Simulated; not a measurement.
# Ba4Bi4Zn2, r2SCAN: a self-consistent calculation at fixed positions

Program: an electronic-structure code (development build), plane waves with its own PAW datasets. The cell matches entry 4315627 of the Crystallography Open Database, at 0.985 times its volume per atom.

## Input

Lengths are in Å, energies in eV and positions fractional. Keys for the starting density, mixing and convergence are left out.

```yaml
crystal:
  lattice:
    - [0.0, 0.0, 7.053143]
    - [7.126271, -3.621588, 3.526571]
    - [7.126271, 3.621588, -3.526571]
  atoms:
    - { symbol: Ba, position: [0.29327, 0.07086, 0.6574] }
    - { symbol: Ba, position: [0.70673, 0.92914, 0.3426] }
    - { symbol: Ba, position: [0.20673, 0.6574, 0.07086] }
    - { symbol: Ba, position: [0.79327, 0.3426, 0.92914] }
    - { symbol: Bi, position: [0.28871, 0.82502, 0.40244] }
    - { symbol: Bi, position: [0.71129, 0.17498, 0.59756] }
    - { symbol: Bi, position: [0.21129, 0.40244, 0.82502] }
    - { symbol: Bi, position: [0.78871, 0.59756, 0.17498] }
    - { symbol: Zn, position: [0.25, 0.5, 0.5] }
    - { symbol: Zn, position: [0.75, 0.5, 0.5] }
kpoints:
  mp_grid: { grid: [4, 3, 3], shift: [0.0, 0.5, 0.5] }
magnetization:
  spin_polarized: false
scf:
  occupations: { method: gaussian, width: 0.027 }
  lower_state_search: "off"
hamiltonian:
  pseudopotentials: { kind: paw }
  xc: r2scan
basis:
  ecutwfc: 500
```

## Result

- Free energy: -80162.7328 eV per cell, -8016.2733 eV per atom (its zero depends on the PAW datasets)
- Energy extrapolated to zero smearing: -80162.7328 eV per cell
- Valence electrons: 124
- k-points at the start of the run: 14
- Spin: not polarised

Electrons near each atom are the smooth valence density's integral over a sphere (radii in Å: Ba 1.40, Bi 1.40, Zn 1.40). The spheres may overlap, only waves up to 11 Å⁻¹ are summed, and the values aren't ionic charges.

| Atom | Electrons |
|---|---|
| Ba 1 | 7.35 |
| Ba 2 | 7.35 |
| Ba 3 | 7.35 |
| Ba 4 | 7.35 |
| Bi 5 | 13.00 |
| Bi 6 | 13.00 |
| Bi 7 | 13.00 |
| Bi 8 | 13.00 |
| Zn 9 | 11.18 |
| Zn 10 | 11.18 |

Long-wave Fourier components of the smooth valence density, as its integral over the cell times exp(-iG·r), in electrons:

| h k l | d, Å | Re | Im |
|---|---|---|---|
| 0 1 1 | 7.126 | 25.5 | 0.00 |
| 0 0 1 | 6.457 | -26.0 | 0.00 |
| 0 1 0 | 6.457 | -26.0 | 0.00 |
| 1 0 -2 | 4.122 | -20.2 | 0.00 |
| 1 -1 -1 | 4.122 | 20.2 | 0.00 |
| 1 1 1 | 4.122 | -20.2 | 0.00 |
| 1 2 0 | 4.122 | 20.2 | 0.00 |
| 0 1 2 | 3.973 | -18.1 | 0.00 |
| 0 2 1 | 3.973 | -18.1 | 0.00 |
| 0 1 -1 | 3.622 | -30.9 | 0.00 |
| 0 2 2 | 3.563 | -35.0 | 0.00 |
| 2 1 -1 | 3.527 | 36.8 | 0.00 |
| 0 0 2 | 3.229 | 14.9 | 0.00 |
| 0 2 0 | 3.229 | 14.9 | 0.00 |

This state isn't known to be the ground state.
